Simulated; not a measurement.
# N8, Hartree-Fock: a self-consistent calculation at fixed positions

Program: an electronic-structure code (development build), plane waves with its own PAW datasets. The cell is strained, with displaced atoms. It was generated, and needn't be a real material.

## Input

Lengths are in Å, energies in eV and positions fractional. Keys for the starting density, mixing and convergence are left out.

```yaml
crystal:
  lattice:
    - [5.27800075, 0.00973681, 0.12044823]
    - [0.00973681, 5.45008039, 0.01352885]
    - [0.12044823, 0.01352885, 5.25166757]
  atoms:
    - { symbol: "N", position: [0.04318744, 0.06310836, 0.05350289] }
    - { symbol: "N", position: [0.44284912, 0.94759545, 0.55592075] }
    - { symbol: "N", position: [0.55472643, 0.44603063, 0.94007543] }
    - { symbol: "N", position: [0.94296345, 0.56488936, 0.45110768] }
    - { symbol: "N", position: [0.93722854, 0.94380099, 0.93770941] }
    - { symbol: "N", position: [0.55562949, 0.04814127, 0.4497257] }
    - { symbol: "N", position: [0.44415718, 0.55906525, 0.05041235] }
    - { symbol: "N", position: [0.04818347, 0.43755916, 0.54745691] }
kpoints:
  mp_grid: { grid: [2, 2, 2], shift: [0, 0, 0] }
magnetization:
  spin_polarized: false
scf:
  occupations: { method: fermi_dirac }
hamiltonian:
  pseudopotentials: { kind: paw }
  xc: hf
basis:
  ecutwfc: 420
```

## Result

The hybrid ran on the mesh above. Its free energy and density were then corrected to a 4×4×4 mesh, by adding the change that a PBE run showed between the two meshes.

- Free energy: -3019.3614 eV per cell, -377.4202 eV per atom (its zero depends on the PAW datasets)
- Valence electrons: 40
- k-points at the start of the run: 8
- Spin: not polarised

Electrons near each atom are the smooth valence density's integral over a sphere (radii in Å: N 1.02). The spheres may overlap, only waves up to 11 Å⁻¹ are summed, and the values aren't ionic charges.

| Atom | Electrons |
|---|---|
| N 1 | 5.65 |
| N 2 | 6.09 |
| N 3 | 5.89 |
| N 4 | 5.81 |
| N 5 | 5.66 |
| N 6 | 6.09 |
| N 7 | 5.89 |
| N 8 | 5.81 |

Long-wave Fourier components of the smooth valence density, as its integral over the cell times exp(-iG·r), in electrons:

| h k l | d, Å | Re | Im |
|---|---|---|---|
| 0 1 0 | 5.450 | 0.22 | 0.13 |
| 1 0 0 | 5.274 | 0.07 | 0.66 |
| 0 0 1 | 5.247 | -0.26 | 0.57 |
| 1 0 1 | 3.808 | -0.30 | -0.04 |
| 1 1 0 | 3.796 | -0.17 | -0.13 |
| 0 1 1 | 3.789 | -0.28 | -0.04 |
| 1 -1 0 | 3.783 | 0.05 | 0.61 |
| 0 1 -1 | 3.771 | -0.31 | -0.28 |
| 1 0 -1 | 3.638 | 0.00 | 0.35 |
| 1 1 1 | 3.130 | 22.4 | 0.48 |
| 1 -1 1 | 3.113 | 22.3 | 0.97 |
| 1 -1 -1 | 3.027 | 21.2 | 0.54 |
| 1 1 -1 | 3.024 | 21.8 | 0.03 |
| 0 2 0 | 2.725 | 17.6 | -0.26 |

This state isn't known to be the ground state.
